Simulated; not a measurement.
# Sn2O2Yb6, PBE: a self-consistent calculation at fixed positions

Program: an electronic-structure code (development build), plane waves with its own PAW datasets. The cell is strained, with displaced atoms. It was generated, and needn't be a real material.

## Input

Lengths are in Å, energies in eV and positions fractional. Keys for the starting density, mixing and convergence are left out.

```yaml
crystal:
  lattice:
    - [9.571552, -0.061727, -0.019825]
    - [-0.030863, 4.835765, -0.045847]
    - [-0.009912, -0.045847, 4.757698]
  atoms:
    - { symbol: Sn, position: [0.997454, 0.966889, 0.055129] }
    - { symbol: Sn, position: [0.499044, 0.006542, 0.036024] }
    - { symbol: O, position: [0.24902, 0.521475, 0.506832] }
    - { symbol: O, position: [0.737915, 0.435881, 0.507496] }
    - { symbol: Yb, position: [0.996866, 0.51822, 0.522735] }
    - { symbol: Yb, position: [0.51312, 0.525006, 0.468648] }
    - { symbol: Yb, position: [0.287695, 0.01278, 0.541573] }
    - { symbol: Yb, position: [0.75751, 0.975625, 0.414565] }
    - { symbol: Yb, position: [0.235194, 0.515153, 0.046739] }
    - { symbol: Yb, position: [0.744992, 0.48784, 0.06371] }
kpoints:
  mp_grid: { grid: [2, 4, 4], shift: [0.0, 0.5, 0.5] }
magnetization:
  spin_polarized: false
scf:
  occupations: { method: fermi_dirac }
  lower_state_search: "off"
hamiltonian:
  pseudopotentials: { kind: paw }
  xc: pbe
basis:
  ecutwfc: 420
```

## Result

- Free energy: -95961.9230 eV per cell, -9596.1923 eV per atom (its zero depends on the PAW datasets)
- Energy extrapolated to zero smearing: -95961.8001 eV per cell
- Valence electrons: 184
- k-points at the start of the run: 16
- Spin: not polarised

Electrons near each atom are the smooth valence density's integral over a sphere (radii in Å: Sn 1.40, O 0.95, Yb 1.40). The spheres may overlap, only waves up to 11 Å⁻¹ are summed, and the values aren't ionic charges.

| Atom | Electrons |
|---|---|
| Sn 1 | 12.38 |
| Sn 2 | 12.40 |
| O 3 | 5.67 |
| O 4 | 5.72 |
| Yb 5 | 22.13 |
| Yb 6 | 22.24 |
| Yb 7 | 22.13 |
| Yb 8 | 22.28 |
| Yb 9 | 22.18 |
| Yb 10 | 22.31 |

Long-wave Fourier components of the smooth valence density, as its integral over the cell times exp(-iG·r), in electrons:

| h k l | d, Å | Re | Im |
|---|---|---|---|
| 1 0 0 | 9.571 | -3.23 | 3.17 |
| 0 1 0 | 4.835 | -28.3 | 7.84 |
| 2 0 0 | 4.785 | -26.3 | 3.19 |
| 0 0 1 | 4.757 | -28.0 | -25.8 |
| 1 -1 0 | 4.338 | -6.20 | -3.94 |
| 1 1 0 | 4.293 | -3.62 | 1.49 |
| 1 0 -1 | 4.267 | -12.6 | -4.29 |
| 1 0 1 | 4.253 | 21.7 | 2.51 |
| 0 1 -1 | 3.424 | -6.75 | -5.70 |
| 2 -1 0 | 3.423 | -6.41 | 11.6 |
| 2 0 -1 | 3.381 | -7.06 | -20.3 |
| 2 1 0 | 3.379 | -5.13 | 23.0 |
| 2 0 1 | 3.366 | -13.2 | 0.41 |
| 0 1 1 | 3.359 | -1.58 | 0.45 |

This state isn't known to be the ground state.
